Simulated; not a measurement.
# Cr2S2, LDA with spin-orbit coupling: a self-consistent calculation at fixed positions

Program: an electronic-structure code (development build), plane waves with its own PAW datasets. The cell is a known structure type with other elements put in, at an estimated volume. It was generated, and needn't be a real material.

## Input

Lengths are in Å, energies in eV and positions fractional. Keys for the starting density, mixing and convergence are left out.

```yaml
crystal:
  lattice:
    - [3.202274, 0.0, 0.0]
    - [-1.601137, 2.773254, 0.0]
    - [0.0, 0.0, 6.268752]
  atoms:
    - { symbol: Cr, position: [0.3333, 0.6667, 0.25], spin: 2.84, spin_axis: [0.0, 0.0, 1.0] }
    - { symbol: Cr, position: [0.6666, 0.3333, 0.75], spin: 2.84, spin_axis: [0.86603, 0.0, 0.5] }
    - { symbol: S, position: [0.0, 0.0, 0.0] }
    - { symbol: S, position: [0.0, 0.0, 0.5] }
kpoints:
  mp_grid: { grid: [6, 6, 3], shift: [0.0, 0.0, 0.0] }
magnetization:
  noncollinear: true
  spin_orbit: true
scf:
  occupations: { method: gaussian, width: 0.083 }
hamiltonian:
  pseudopotentials: { kind: paw_fr }
  xc: lda
basis:
  ecutwfc: 420
```

## Result

The moments were held by a constraint that the input above leaves out: spin_locking {"lock_directions": true}.

- Free energy: -8385.8342 eV per cell, -2096.4586 eV per atom (its zero depends on the PAW datasets)
- Energy extrapolated to zero smearing: -8385.8264 eV per cell
- Valence electrons: 40
- k-points at the start of the run: 108
- Spin: spinor wavefunctions
- Total spin moment of the cell: about (1.7, 0.0, 3.0) μB

Electrons near each atom are the smooth valence density's integral over a sphere (radii in Å: Cr 1.40, S 1.32). The spheres may overlap, only waves up to 11 Å⁻¹ are summed, and the values aren't ionic charges. The spin moments are the program's own, under a smooth weight round each atom that overlaps its neighbours', so an atom can show some of a neighbour's spin and they needn't add up to the total.

| Atom | Electrons | Spin moment (x, y, z), μB |
|---|---|---|
| Cr 1 | 13.54 | 0.01, 0.00, 1.74 |
| Cr 2 | 13.54 | 1.50, 0.00, 0.88 |
| S 3 | 5.60 | 0.03, 0.00, 0.06 |
| S 4 | 5.60 | 0.03, 0.00, 0.06 |

Long-wave Fourier components of the smooth valence density, as its integral over the cell times exp(-iG·r), in electrons:

| h k l | d, Å | Re | Im |
|---|---|---|---|
| 0 0 2 | 3.134 | -13.8 | 0.00 |
| 0 1 0 | 2.773 | -4.41 | 0.00 |
| 1 0 0 | 2.773 | -4.41 | 0.00 |
| 1 -1 0 | 2.773 | -4.41 | 0.00 |
| 0 1 1 | 2.536 | 14.3 | 0.00 |
| 0 1 -1 | 2.536 | -14.3 | 0.00 |
| 1 0 1 | 2.536 | -14.3 | 0.00 |
| 1 0 -1 | 2.536 | 14.3 | 0.00 |
| 1 -1 1 | 2.536 | 14.3 | 0.00 |
| 1 -1 -1 | 2.536 | -14.3 | 0.00 |
| 0 1 2 | 2.077 | 8.81 | 0.00 |
| 0 1 -2 | 2.077 | 8.81 | 0.00 |
| 1 0 2 | 2.077 | 8.81 | 0.00 |
| 1 0 -2 | 2.077 | 8.81 | 0.00 |
